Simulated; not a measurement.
# Ga4Cu6, PBE: a self-consistent calculation at fixed positions

Program: an electronic-structure code (development build), plane waves with its own PAW datasets. The cell is a known structure type with other elements put in, then strained and with its atoms displaced. It was generated, and needn't be a real material.

## Input

Lengths are in Å, energies in eV and positions fractional. Keys for the starting density, mixing and convergence are left out.

```yaml
crystal:
  lattice:
    - [2.859922, 4.787267, 0.119451]
    - [-2.496652, 4.577533, -0.033941]
    - [-2.479892, 1.500296, 4.908988]
  atoms:
    - { symbol: Ga, position: [0.369768, 0.266251, 0.064646] }
    - { symbol: Ga, position: [0.155598, 0.723323, 0.449484] }
    - { symbol: Ga, position: [0.63848, 0.721206, 0.902326] }
    - { symbol: Ga, position: [0.861648, 0.293206, 0.578592] }
    - { symbol: Cu, position: [0.545954, 0.197833, 0.78742] }
    - { symbol: Cu, position: [0.239189, 0.784242, 0.7705] }
    - { symbol: Cu, position: [0.949485, 0.503597, 0.735279] }
    - { symbol: Cu, position: [0.467572, 0.794151, 0.264186] }
    - { symbol: Cu, position: [0.745705, 0.183769, 0.249831] }
    - { symbol: Cu, position: [0.064614, 0.484183, 0.255345] }
kpoints:
  mp_grid: { grid: [4, 5, 4], shift: [0.0, 0.0, 0.5] }
magnetization:
  spin_polarized: false
scf:
  occupations: { method: cold, width: 0.0553 }
  lower_state_search: "off"
hamiltonian:
  pseudopotentials: { kind: paw }
  xc: pbe
basis:
  ecutwfc: 420
```

## Result

- Free energy: -54870.2209 eV per cell, -5487.0221 eV per atom (its zero depends on the PAW datasets)
- Energy extrapolated to zero smearing: -54870.2201 eV per cell
- Valence electrons: 166
- k-points at the start of the run: 40
- Spin: not polarised

Electrons near each atom are the smooth valence density's integral over a sphere (radii in Å: Ga 1.40, Cu 1.40). The spheres may overlap, only waves up to 11 Å⁻¹ are summed, and the values aren't ionic charges.

| Atom | Electrons |
|---|---|
| Ga 1 | 14.05 |
| Ga 2 | 13.25 |
| Ga 3 | 13.17 |
| Ga 4 | 13.38 |
| Cu 5 | 19.58 |
| Cu 6 | 19.42 |
| Cu 7 | 19.59 |
| Cu 8 | 19.36 |
| Cu 9 | 19.12 |
| Cu 10 | 19.02 |

Long-wave Fourier components of the smooth valence density, as its integral over the cell times exp(-iG·r), in electrons:

| h k l | d, Å | Re | Im |
|---|---|---|---|
| 0 0 1 | 4.965 | 1.46 | 3.20 |
| 1 0 0 | 4.644 | -1.83 | -0.33 |
| 1 1 0 | 4.439 | -2.25 | 3.24 |
| 0 1 1 | 4.251 | 0.85 | -9.10 |
| 1 1 1 | 3.984 | -18.8 | 7.72 |
| 1 0 -1 | 3.932 | -26.2 | -3.19 |
| 0 1 0 | 3.913 | -19.9 | 0.11 |
| 1 0 1 | 3.027 | -24.8 | 2.49 |
| 1 1 -1 | 2.891 | -17.6 | 4.80 |
| 0 1 2 | 2.812 | -18.5 | 3.83 |
| 2 1 0 | 2.785 | -0.23 | -3.10 |
| 1 -1 -1 | 2.669 | -11.0 | -2.74 |
| 1 2 1 | 2.604 | -3.81 | -4.71 |
| 1 1 2 | 2.529 | 0.96 | 3.21 |

This state isn't known to be the ground state.
